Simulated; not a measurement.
# Cl8Rb2PdCd2, a composed functional: a self-consistent calculation at fixed positions

Program: an electronic-structure code (development build), plane waves with its own PAW datasets. The cell is a known structure type with other elements put in, then strained and with its atoms displaced. It was generated, and needn't be a real material.

## Input

Lengths are in Å, energies in eV and positions fractional. Keys for the starting density, mixing and convergence are left out.

```yaml
crystal:
  lattice:
    - [5.802472, 3.360868, -0.055372]
    - [6.005665, -3.703891, 0.356959]
    - [3.109897, 0.466563, -9.585123]
  atoms:
    - { symbol: Cl, position: [0.900231, 0.906901, 0.709803] }
    - { symbol: Cl, position: [0.086447, 0.066921, 0.335178] }
    - { symbol: Rb, position: [0.406223, 0.36228, 0.832734] }
    - { symbol: Rb, position: [0.617336, 0.597463, 0.151966] }
    - { symbol: Pd, position: [0.039158, 0.004236, 0.995824] }
    - { symbol: Cl, position: [0.362589, 0.342865, 0.483866] }
    - { symbol: Cl, position: [0.667903, 0.634347, 0.510871] }
    - { symbol: Cd, position: [0.10834, 0.147669, 0.585967] }
    - { symbol: Cd, position: [0.862781, 0.906208, 0.426842] }
    - { symbol: Cl, position: [0.864253, 0.392356, 0.88174] }
    - { symbol: Cl, position: [0.607372, 0.101169, 0.140472] }
    - { symbol: Cl, position: [0.122998, 0.644133, 0.141751] }
    - { symbol: Cl, position: [0.364494, 0.898021, 0.866229] }
kpoints:
  mp_grid: { grid: [3, 3, 2], shift: [0.0, 0.5, 0.5] }
magnetization:
  spin_polarized: false
scf:
  occupations: { method: fermi_dirac }
  lower_state_search: "off"
hamiltonian:
  pseudopotentials: { kind: paw }
  xc: { exchange: rpbe, correlation: lyp }
basis:
  ecutwfc: 420
```

## Result

- Free energy: -38735.0154 eV per cell, -2979.6166 eV per atom (its zero depends on the PAW datasets)
- Energy extrapolated to zero smearing: -38735.0117 eV per cell
- Valence electrons: 132
- k-points at the start of the run: 9
- Spin: not polarised

Electrons near each atom are the smooth valence density's integral over a sphere (radii in Å: Cl 1.28, Rb 1.40, Pd 1.40, Cd 1.40). The spheres may overlap, only waves up to 11 Å⁻¹ are summed, and the values aren't ionic charges.

| Atom | Electrons |
|---|---|
| Cl 1 | 6.15 |
| Cl 2 | 6.31 |
| Rb 3 | 7.44 |
| Rb 4 | 7.45 |
| Pd 5 | 17.30 |
| Cl 6 | 6.15 |
| Cl 7 | 6.14 |
| Cd 8 | 18.43 |
| Cd 9 | 18.63 |
| Cl 10 | 6.17 |
| Cl 11 | 6.16 |
| Cl 12 | 6.15 |
| Cl 13 | 6.46 |

Long-wave Fourier components of the smooth valence density, as its integral over the cell times exp(-iG·r), in electrons:

| h k l | d, Å | Re | Im |
|---|---|---|---|
| 0 0 1 | 9.614 | -7.95 | 1.82 |
| 0 1 0 | 6.216 | 35.3 | -4.73 |
| 1 0 0 | 5.737 | 31.8 | -0.04 |
| 1 1 0 | 5.645 | 19.0 | -3.52 |
| 1 1 1 | 5.632 | 29.3 | -7.17 |
| 1 0 1 | 5.548 | 2.49 | -3.28 |
| 0 1 1 | 5.365 | 5.86 | 3.49 |
| 0 1 -1 | 5.087 | -21.3 | 3.74 |
| 0 0 2 | 4.807 | 28.5 | 1.36 |
| 1 0 -1 | 4.476 | -19.9 | -7.01 |
| 1 1 -1 | 4.349 | 0.68 | -2.90 |
| 1 1 2 | 4.331 | -4.82 | -2.96 |
| 1 0 2 | 4.218 | 12.0 | -0.57 |
| 0 1 2 | 3.915 | 11.2 | 2.46 |

This state isn't known to be the ground state.
